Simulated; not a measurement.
# H9Cs3Pd3, r2SCAN: a self-consistent calculation at fixed positions

Program: an electronic-structure code (development build), plane waves with its own PAW datasets. The cell is a known structure type with other elements put in, then strained and with its atoms displaced. It was generated, and needn't be a real material.

## Input

Lengths are in Å, energies in eV and positions fractional. Keys for the starting density, mixing and convergence are left out.

```yaml
crystal:
  lattice:
    - [3.128928, 5.495363, 0.005421]
    - [-3.1155, 5.487609, 0.026192]
    - [-3.144752, 1.848386, 7.55601]
  atoms:
    - { symbol: H, position: [0.681103, 0.00984, 0.67241] }
    - { symbol: H, position: [0.235537, 0.064812, 0.665719] }
    - { symbol: H, position: [0.670108, 0.639355, 0.689211] }
    - { symbol: H, position: [0.702264, 0.019833, 0.324619] }
    - { symbol: H, position: [0.279203, 0.942063, 0.344427] }
    - { symbol: H, position: [0.29111, 0.458557, 0.301661] }
    - { symbol: H, position: [0.499277, 0.526627, 0.997383] }
    - { symbol: H, position: [0.990851, 0.490893, 0.022321] }
    - { symbol: H, position: [0.530384, 0.980506, 0.989777] }
    - { symbol: Cs, position: [0.982866, 0.014941, 0.004843] }
    - { symbol: Cs, position: [0.2385, 0.515819, 0.656723] }
    - { symbol: Cs, position: [0.774572, 0.365243, 0.390165] }
    - { symbol: Pd, position: [0.518376, 0.99944, 0.544624] }
    - { symbol: Pd, position: [0.339934, 0.264854, 0.143754] }
    - { symbol: Pd, position: [0.603947, 0.788882, 0.856171] }
kpoints:
  mp_grid: { grid: [4, 4, 3], shift: [0.5, 0.0, 0.5] }
magnetization:
  spin_polarized: false
scf:
  occupations: { method: gaussian, width: 0.0763 }
  lower_state_search: "off"
hamiltonian:
  pseudopotentials: { kind: paw }
  xc: r2scan
basis:
  ecutwfc: 500
```

## Result

- Free energy: -38156.7056 eV per cell, -2543.7804 eV per atom (its zero depends on the PAW datasets)
- Energy extrapolated to zero smearing: -38156.6986 eV per cell
- Valence electrons: 90
- k-points at the start of the run: 24
- Spin: not polarised

Electrons near each atom are the smooth valence density's integral over a sphere (radii in Å: H 0.66, Cs 1.40, Pd 1.40). The spheres may overlap, only waves up to 11 Å⁻¹ are summed, and the values aren't ionic charges.

| Atom | Electrons |
|---|---|
| H 1 | 0.75 |
| H 2 | 0.58 |
| H 3 | 0.63 |
| H 4 | 0.57 |
| H 5 | 0.55 |
| H 6 | 0.56 |
| H 7 | 0.56 |
| H 8 | 0.58 |
| H 9 | 0.60 |
| Cs 10 | 6.70 |
| Cs 11 | 6.70 |
| Cs 12 | 6.71 |
| Pd 13 | 17.51 |
| Pd 14 | 16.98 |
| Pd 15 | 17.35 |

Long-wave Fourier components of the smooth valence density, as its integral over the cell times exp(-iG·r), in electrons:

| h k l | d, Å | Re | Im |
|---|---|---|---|
| 0 0 1 | 7.540 | 2.67 | 5.67 |
| 1 1 0 | 5.329 | -31.6 | 2.86 |
| 0 1 1 | 5.283 | -30.9 | 8.60 |
| 1 0 0 | 5.280 | -30.9 | -1.35 |
| 1 1 1 | 4.951 | 10.3 | -8.66 |
| 1 0 -1 | 4.904 | 17.2 | 3.82 |
| 0 1 0 | 4.873 | 14.7 | -4.02 |
| 0 1 2 | 3.931 | -7.01 | -2.75 |
| 1 1 -1 | 3.928 | -6.83 | 4.94 |
| 1 0 1 | 3.913 | -5.48 | -10.8 |
| 0 0 2 | 3.770 | 8.23 | -7.20 |
| 1 1 2 | 3.502 | 20.1 | 8.71 |
| 1 0 -2 | 3.482 | 20.8 | 1.47 |
| 0 1 -1 | 3.459 | 17.2 | -4.20 |

This state isn't known to be the ground state.
